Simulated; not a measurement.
# BaNbO3, PBEsol with spin-orbit coupling: a self-consistent calculation at fixed positions

Program: an electronic-structure code (development build), plane waves with its own PAW datasets. The cell is strained, with displaced atoms. It was generated, and needn't be a real material.

## Input

Lengths are in Å, energies in eV and positions fractional. Keys for the starting density, mixing and convergence are left out.

```yaml
crystal:
  lattice:
    - [4.16515, -0.027325, 0.0397]
    - [-0.027325, 4.135266, 0.045265]
    - [0.0397, 0.045265, 4.133126]
  atoms:
    - { symbol: Ba, position: [0.509669, 0.481597, 0.487527] }
    - { symbol: Nb, position: [0.983064, 0.014668, 0.000122], spin: 1, spin_axis: [0.0096, 0.01095, 0.99989] }
    - { symbol: O, position: [0.016659, 0.034803, 0.506275] }
    - { symbol: O, position: [0.47021, 0.000602, 0.984642] }
    - { symbol: O, position: [0.014661, 0.5324, 0.004349] }
kpoints:
  mp_grid: { grid: [4, 4, 4], shift: [0.0, 0.5, 0.0] }
magnetization:
  noncollinear: true
  spin_orbit: true
scf:
  occupations: { method: methfessel_paxton, width: 0.166 }
hamiltonian:
  pseudopotentials: { kind: paw_fr }
  xc: pbesol
basis:
  ecutwfc: 420
```

## Result

- Free energy: -12052.8878 eV per cell, -2410.5776 eV per atom (its zero depends on the PAW datasets)
- Energy extrapolated to zero smearing: -12052.8882 eV per cell
- Valence electrons: 41
- k-points at the start of the run: 64
- Spin: spinor wavefunctions
- Total spin moment of the cell: about (0.0, 0.0, 0.4) μB

Electrons near each atom are the smooth valence density's integral over a sphere (radii in Å: Ba 1.40, Nb 1.40, O 0.95). The spheres may overlap, only waves up to 11 Å⁻¹ are summed, and the values aren't ionic charges. The spin moments are the program's own, under a smooth weight round each atom that overlaps its neighbours', so an atom can show some of a neighbour's spin and they needn't add up to the total.

| Atom | Electrons | Spin moment (x, y, z), μB |
|---|---|---|
| Ba 1 | 7.39 | 0.00, 0.00, 0.01 |
| Nb 2 | 11.74 | 0.01, 0.00, 0.22 |
| O 3 | 5.69 | 0.00, 0.00, 0.05 |
| O 4 | 5.68 | 0.00, 0.00, 0.05 |
| O 5 | 5.69 | 0.00, 0.00, 0.02 |

Long-wave Fourier components of the smooth valence density, as the integral over the cell of the density times exp(-iG·r), in electrons:

| h k l | d, Å | Re | Im |
|---|---|---|---|
| 1 0 0 | 4.164 | 8.60 | -0.73 |
| 0 1 0 | 4.134 | 8.58 | -1.54 |
| 0 0 1 | 4.132 | 8.58 | 0.13 |
| 1 0 1 | 2.962 | 5.64 | -0.39 |
| 0 1 1 | 2.955 | 5.62 | 2.62 |
| 1 -1 0 | 2.954 | 5.34 | -0.14 |
| 1 1 0 | 2.914 | 5.34 | -0.65 |
| 1 0 -1 | 2.905 | 5.20 | -0.16 |
| 0 1 -1 | 2.891 | 5.30 | 0.65 |
| 1 1 1 | 2.415 | -7.67 | 1.30 |
| 1 -1 -1 | 2.405 | -8.17 | 0.05 |
| 1 -1 1 | 2.401 | -8.12 | -0.48 |
| 1 1 -1 | 2.349 | -7.69 | 1.80 |
| 2 0 0 | 2.082 | 14.2 | 0.64 |

This state isn't known to be the ground state.
